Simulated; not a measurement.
# Cd4Br8, r2SCAN: a self-consistent calculation at fixed positions

Program: an electronic-structure code (development build), plane waves with its own PAW datasets. The cell is a slab in vacuum. It was generated, and needn't be a real material.

## Input

Lengths are in Å, energies in eV and positions fractional. Keys for the starting density, mixing and convergence are left out.

```yaml
crystal:
  lattice:
    - [3.972588, 0.0, 0.0]
    - [-1.948196, -6.241701, 0.0]
    - [0.0, 0.0, 23.603715]
  atoms:
    - { symbol: Cd, position: [0.267906, 0.934569, 0.074306] }
    - { symbol: Cd, position: [0.68991, 0.869237, 0.215558] }
    - { symbol: Cd, position: [0.184546, 0.734867, 0.350866] }
    - { symbol: Cd, position: [0.718188, 0.711742, 0.503762] }
    - { symbol: Br, position: [0.660563, 0.660313, 0.110904] }
    - { symbol: Br, position: [0.080523, 0.576313, 0.24888] }
    - { symbol: Br, position: [0.619068, 0.516467, 0.393141] }
    - { symbol: Br, position: [0.115171, 0.408782, 0.531398] }
    - { symbol: Br, position: [0.846576, 0.242346, 0.04155] }
    - { symbol: Br, position: [0.28773, 0.098867, 0.178036] }
    - { symbol: Br, position: [0.87154, 0.028701, 0.321731] }
    - { symbol: Br, position: [0.341129, 0.937089, 0.468336] }
kpoints:
  mp_grid: { grid: [5, 3, 1], shift: [0.5, 0.5, 0.0] }
magnetization:
  spin_polarized: false
scf:
  occupations: { method: fermi_dirac }
  lower_state_search: "off"
hamiltonian:
  pseudopotentials: { kind: paw }
  xc: r2scan
basis:
  ecutwfc: 500
```

## Result

- Free energy: -55426.2997 eV per cell, -4618.8583 eV per atom (its zero depends on the PAW datasets)
- Energy extrapolated to zero smearing: -55426.2997 eV per cell
- Valence electrons: 136
- k-points at the start of the run: 8
- Spin: not polarised

Electrons near each atom are the smooth valence density's integral over a sphere (radii in Å: Cd 1.40, Br 1.40). The spheres may overlap, only waves up to 11 Å⁻¹ are summed, and the values aren't ionic charges.

| Atom | Electrons |
|---|---|
| Cd 1 | 18.54 |
| Cd 2 | 18.67 |
| Cd 3 | 18.70 |
| Cd 4 | 18.61 |
| Br 5 | 6.10 |
| Br 6 | 6.15 |
| Br 7 | 6.19 |
| Br 8 | 6.07 |
| Br 9 | 6.05 |
| Br 10 | 6.21 |
| Br 11 | 6.13 |
| Br 12 | 6.16 |

Long-wave Fourier components of the smooth valence density, as its integral over the cell times exp(-iG·r), in electrons:

| h k l | d, Å | Re | Im |
|---|---|---|---|
| 0 0 1 | 23.604 | -16.5 | -73.6 |
| 0 0 2 | 11.802 | 13.3 | -9.56 |
| 0 0 3 | 7.868 | -15.4 | -14.7 |
| 0 1 0 | 6.242 | 19.6 | 52.0 |
| 0 1 1 | 6.034 | 55.3 | -39.5 |
| 0 1 -1 | 6.034 | -7.58 | -2.34 |
| 0 0 4 | 5.901 | 12.7 | -19.3 |
| 0 1 2 | 5.518 | -14.6 | -17.6 |
| 0 1 -2 | 5.518 | -0.09 | 16.6 |
| 0 1 3 | 4.890 | 1.02 | -16.4 |
| 0 1 -3 | 4.890 | -4.68 | -3.01 |
| 0 0 5 | 4.721 | -16.8 | -2.00 |
| 0 1 4 | 4.288 | 4.49 | 3.16 |
| 0 1 -4 | 4.288 | -2.58 | 5.10 |

This state isn't known to be the ground state.
